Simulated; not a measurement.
# FeO3La, PBE +U: a self-consistent calculation at fixed positions

Program: an electronic-structure code (development build), plane waves with its own PAW datasets. The cell is a known structure type with other elements put in, at an estimated volume. It was generated, and needn't be a real material.

## Input

Lengths are in Å, energies in eV and positions fractional. Keys for the starting density, mixing and convergence are left out.

```yaml
crystal:
  lattice:
    - [4.04645163, 0.0, 0.0]
    - [0.0, 4.04645163, 0.0]
    - [0.0, 0.0, 4.04645163]
  atoms:
    - { symbol: Fe, position: [0.0, 0.0, 0.0], spin: 5.0 }
    - { symbol: O, position: [0.5, 0.0, 0.0] }
    - { symbol: O, position: [0.0, 0.5, 0.0] }
    - { symbol: O, position: [0.0, 0.0, 0.5] }
    - { symbol: La, position: [0.5, 0.5, 0.5] }
kpoints:
  mp_grid: { grid: [5, 5, 5], shift: [0.5, 0.5, 0.5] }
magnetization:
  spin_polarized: true
scf:
  occupations: { method: fermi_dirac, width: 0.0125 }
hamiltonian:
  pseudopotentials: { kind: paw }
  xc: pbe
  hubbard:
    projectors: all-electron-ortho-atomic
    sites: [{ species: Fe, l: d, u_eff: 5.5 }]
basis:
  ecutwfc: 420
```

## Result

- Free energy: -12434.4252 eV per cell, -2486.8850 eV per atom (its zero depends on the PAW datasets)
- Energy extrapolated to zero smearing: -12434.4252 eV per cell
- Valence electrons: 45
- k-points at the start of the run: 10
- Spin: collinear
- Total spin moment of the cell: about 5.0 μB

Electrons near each atom are the smooth valence density's integral over a sphere (radii in Å: Fe 1.40, O 0.95, La 1.40). The spheres may overlap, only waves up to 11 Å⁻¹ are summed, and the values aren't ionic charges. The spin moments are the program's own, from other spheres that don't overlap.

| Atom | Electrons | Spin moment, μB |
|---|---|---|
| Fe 1 | 15.75 | 4.03 |
| O 2 | 5.67 | 0.19 |
| O 3 | 5.67 | 0.19 |
| O 4 | 5.67 | 0.19 |
| La 5 | 8.01 | 0.00 |

Eigenvalues of the Hubbard occupation matrices (spin up; spin down):

- Fe 1 3d: 0.99 0.99 1.00 1.00 1.00; 0.09 0.09 0.09 0.24 0.24

Long-wave Fourier components of the smooth valence density, as the integral over the cell of the density times exp(-iG·r), in electrons:

| h k l | d, Å | Re | Im |
|---|---|---|---|
| 0 0 1 | 4.046 | 12.0 | 0.00 |
| 0 1 0 | 4.046 | 12.0 | 0.00 |
| 1 0 0 | 4.046 | 12.0 | 0.00 |
| 0 1 1 | 2.861 | 10.1 | 0.00 |
| 0 1 -1 | 2.861 | 10.1 | 0.00 |
| 1 0 1 | 2.861 | 10.1 | 0.00 |
| 1 0 -1 | 2.861 | 10.1 | 0.00 |
| 1 1 0 | 2.861 | 10.1 | 0.00 |
| 1 -1 0 | 2.861 | 10.1 | 0.00 |
| 1 1 1 | 2.336 | -3.91 | 0.00 |
| 1 1 -1 | 2.336 | -3.91 | 0.00 |
| 1 -1 1 | 2.336 | -3.91 | 0.00 |
| 1 -1 -1 | 2.336 | -3.91 | 0.00 |
| 0 0 2 | 2.023 | 19.1 | 0.00 |

This state isn't known to be the ground state.
